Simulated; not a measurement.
# Pd3Sb4, PBE: a self-consistent calculation at fixed positions

Program: an electronic-structure code (development build), plane waves with its own PAW datasets. The cell is a crystal's, with a point defect. It was generated, and needn't be a real material.

## Input

Lengths are in Å, energies in eV and positions fractional. Keys for the starting density, mixing and convergence are left out.

```yaml
crystal:
  lattice:
    - [-2.794935, 2.663573, 5.602128]
    - [2.691867, -2.75176, 5.594688]
    - [2.860746, 2.825011, -0.047814]
  atoms:
    - { symbol: Pd, position: [0.116685, 0.094028, 0.462015] }
    - { symbol: Pd, position: [0.614278, 0.110425, 0.047305] }
    - { symbol: Pd, position: [0.606296, 0.627714, 0.469401] }
    - { symbol: Sb, position: [0.980609, 0.009178, 0.97661] }
    - { symbol: Sb, position: [0.035044, 0.460227, 0.553902] }
    - { symbol: Sb, position: [0.494669, 0.018129, 0.46938] }
    - { symbol: Sb, position: [0.51051, 0.500219, 0.953937] }
kpoints:
  mp_grid: { grid: [3, 3, 5], shift: [0.5, 0.5, 0.0] }
magnetization:
  spin_polarized: false
scf:
  occupations: { method: methfessel_paxton, width: 0.0284 }
  lower_state_search: "off"
hamiltonian:
  pseudopotentials: { kind: paw }
  xc: pbe
basis:
  ecutwfc: 420
```

## Result

- Free energy: -46851.7400 eV per cell, -6693.1057 eV per atom (its zero depends on the PAW datasets)
- Energy extrapolated to zero smearing: -46851.7400 eV per cell
- Valence electrons: 114
- k-points at the start of the run: 23
- Spin: not polarised

Electrons near each atom are the smooth valence density's integral over a sphere (radii in Å: Pd 1.40, Sb 1.40). The spheres may overlap, only waves up to 11 Å⁻¹ are summed, and the values aren't ionic charges.

| Atom | Electrons |
|---|---|
| Pd 1 | 17.91 |
| Pd 2 | 18.07 |
| Pd 3 | 17.68 |
| Sb 4 | 13.48 |
| Sb 5 | 13.06 |
| Sb 6 | 13.79 |
| Sb 7 | 13.35 |

Long-wave Fourier components of the smooth valence density, as its integral over the cell times exp(-iG·r), in electrons:

| h k l | d, Å | Re | Im |
|---|---|---|---|
| 1 0 0 | 6.354 | -13.2 | 9.01 |
| 0 1 0 | 6.344 | 14.9 | -13.1 |
| 1 1 0 | 5.597 | 2.93 | -14.8 |
| 0 0 1 | 4.019 | -13.7 | -3.91 |
| 1 -1 0 | 3.854 | 14.5 | 4.67 |
| 1 0 -1 | 3.434 | -10.0 | 6.53 |
| 0 1 -1 | 3.400 | 9.18 | 2.98 |
| 0 1 1 | 3.391 | 5.79 | -17.1 |
| 2 1 0 | 3.361 | -5.73 | -6.77 |
| 1 0 1 | 3.360 | -5.42 | 18.6 |
| 1 2 0 | 3.356 | 10.1 | 13.9 |
| 1 1 -1 | 3.302 | 31.9 | 32.9 |
| 1 1 1 | 3.228 | 28.8 | 37.0 |
| 2 0 0 | 3.177 | 41.4 | -38.2 |

This state isn't known to be the ground state.
